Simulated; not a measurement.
# Cu2Ba2Te6Y2, a composed functional: a self-consistent calculation at fixed positions

Program: an electronic-structure code (development build), plane waves with its own PAW datasets. The cell is strained, with displaced atoms. It was generated, and needn't be a real material.

## Input

Lengths are in Å, energies in eV and positions fractional. Keys for the starting density, mixing and convergence are left out.

```yaml
crystal:
  lattice:
    - [4.529642, 0.018969, 0.007365]
    - [2.233128, -7.544861, 0.059381]
    - [-0.01889, 0.085498, -11.525403]
  atoms:
    - { symbol: Cu, position: [0.435127, 0.079271, 0.740044] }
    - { symbol: Cu, position: [0.524621, 0.955567, 0.249505] }
    - { symbol: Ba, position: [0.753218, 0.49062, 0.762116] }
    - { symbol: Ba, position: [0.250538, 0.502752, 0.25714] }
    - { symbol: Te, position: [0.363669, 0.26607, 0.939814] }
    - { symbol: Te, position: [0.670782, 0.734715, 0.441717] }
    - { symbol: Te, position: [0.662426, 0.742809, 0.060793] }
    - { symbol: Te, position: [0.397393, 0.254748, 0.543232] }
    - { symbol: "Y", position: [0.009432, 0.98711, 0.003983] }
    - { symbol: "Y", position: [0.008677, 0.996354, 0.505743] }
    - { symbol: Te, position: [0.078087, 0.827757, 0.731445] }
    - { symbol: Te, position: [0.951575, 0.137063, 0.256357] }
kpoints:
  mp_grid: { grid: [4, 3, 2], shift: [0.5, 0.0, 0.5] }
magnetization:
  spin_polarized: false
scf:
  occupations: { method: cold, width: 0.1864 }
  lower_state_search: "off"
hamiltonian:
  pseudopotentials: { kind: paw }
  xc: { exchange: r2scan, correlation: pbesol }
basis:
  ecutwfc: 500
```

## Result

- Free energy: -74998.2954 eV per cell, -6249.8580 eV per atom (its zero depends on the PAW datasets)
- Energy extrapolated to zero smearing: -74998.2954 eV per cell
- Valence electrons: 176
- k-points at the start of the run: 12
- Spin: not polarised

Electrons near each atom are the smooth valence density's integral over a sphere (radii in Å: Cu 1.40, Ba 1.40, Te 1.40, Y 1.40). The spheres may overlap, only waves up to 11 Å⁻¹ are summed, and the values aren't ionic charges.

| Atom | Electrons |
|---|---|
| Cu 1 | 18.26 |
| Cu 2 | 18.38 |
| Ba 3 | 7.31 |
| Ba 4 | 7.30 |
| Te 5 | 14.22 |
| Te 6 | 14.24 |
| Te 7 | 14.27 |
| Te 8 | 14.26 |
| Y 9 | 8.70 |
| Y 10 | 8.79 |
| Te 11 | 14.24 |
| Te 12 | 14.29 |

Long-wave Fourier components of the smooth valence density, as its integral over the cell times exp(-iG·r), in electrons:

| h k l | d, Å | Re | Im |
|---|---|---|---|
| 0 0 1 | 11.524 | -3.88 | -1.46 |
| 0 1 0 | 7.553 | 48.3 | -1.18 |
| 0 1 -1 | 6.361 | -12.7 | 4.36 |
| 0 1 1 | 6.275 | 7.58 | -3.43 |
| 0 0 2 | 5.762 | -17.0 | -1.69 |
| 0 1 -2 | 4.614 | -25.4 | 7.70 |
| 0 1 2 | 4.549 | -15.9 | -4.50 |
| 1 0 0 | 4.349 | -24.7 | -2.31 |
| 1 1 0 | 4.329 | -33.4 | 4.90 |
| 1 0 1 | 4.070 | 21.0 | -0.93 |
| 1 0 -1 | 4.067 | -19.7 | 0.35 |
| 1 1 -1 | 4.062 | 15.0 | -4.38 |
| 1 1 1 | 4.042 | -18.0 | 0.06 |
| 0 0 3 | 3.841 | 4.12 | -0.76 |

This state isn't known to be the ground state.
